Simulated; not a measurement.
# NaSc2HO6, PBE: a self-consistent calculation at fixed positions

Program: an electronic-structure code (development build), plane waves with its own PAW datasets. The cell is a known structure type with other elements put in, then strained and with its atoms displaced. It was generated, and needn't be a real material.

## Input

Lengths are in Å, energies in eV and positions fractional. Keys for the starting density, mixing and convergence are left out.

```yaml
crystal:
  lattice:
    - [0.017094, 3.617228, 3.427963]
    - [3.433941, -0.121652, 3.566709]
    - [3.47492, 3.796954, -0.162632]
  atoms:
    - { symbol: Na, position: [0.470497, 0.53759, 0.46171] }
    - { symbol: Sc, position: [0.289552, 0.25327, 0.220327] }
    - { symbol: Sc, position: [0.734667, 0.761508, 0.73684] }
    - { symbol: H, position: [0.013198, 0.982291, 0.008959] }
    - { symbol: O, position: [0.732849, 0.234453, 0.195857] }
    - { symbol: O, position: [0.223442, 0.794679, 0.239428] }
    - { symbol: O, position: [0.246371, 0.775531, 0.778762] }
    - { symbol: O, position: [0.766563, 0.219573, 0.796974] }
    - { symbol: O, position: [0.2387, 0.206545, 0.782566] }
    - { symbol: O, position: [0.768691, 0.798767, 0.204635] }
kpoints:
  mp_grid: { grid: [5, 4, 4], shift: [0.5, 0.5, 0.0] }
magnetization:
  spin_polarized: false
scf:
  occupations: { method: fermi_dirac }
  lower_state_search: "off"
hamiltonian:
  pseudopotentials: { kind: paw }
  xc: pbe
basis:
  ecutwfc: 420
```

## Result

- Free energy: -9170.9174 eV per cell, -917.0917 eV per atom (its zero depends on the PAW datasets)
- Energy extrapolated to zero smearing: -9170.7596 eV per cell
- Valence electrons: 68
- k-points at the start of the run: 40
- Spin: not polarised

Electrons near each atom are the smooth valence density's integral over a sphere (radii in Å: Na 1.40, Sc 1.40, H 0.66, O 0.95). The spheres may overlap, only waves up to 11 Å⁻¹ are summed, and the values aren't ionic charges.

| Atom | Electrons |
|---|---|
| Na 1 | 10.12 |
| Sc 2 | 9.44 |
| Sc 3 | 9.26 |
| H 4 | 0.51 |
| O 5 | 5.53 |
| O 6 | 5.60 |
| O 7 | 5.51 |
| O 8 | 5.49 |
| O 9 | 5.49 |
| O 10 | 5.52 |

Long-wave Fourier components of the smooth valence density, as its integral over the cell times exp(-iG·r), in electrons:

| h k l | d, Å | Re | Im |
|---|---|---|---|
| 0 0 1 | 4.284 | 1.15 | -1.68 |
| 0 1 0 | 4.219 | 0.42 | 1.71 |
| 1 1 1 | 4.047 | 1.19 | -1.05 |
| 1 0 0 | 4.022 | -7.55 | -1.37 |
| 1 0 1 | 3.758 | 2.46 | 4.37 |
| 1 1 0 | 3.570 | 4.11 | 1.94 |
| 0 1 1 | 3.446 | 4.12 | -2.92 |
| 0 1 -1 | 2.701 | 10.7 | -5.92 |
| 1 1 2 | 2.560 | 11.1 | 5.12 |
| 1 -1 0 | 2.520 | 9.12 | 0.68 |
| 2 1 1 | 2.488 | 7.78 | 3.60 |
| 1 0 -1 | 2.486 | 9.41 | -0.84 |
| 1 2 1 | 2.472 | 10.8 | -2.32 |
| 1 0 2 | 2.301 | -0.52 | -1.94 |

This state isn't known to be the ground state.
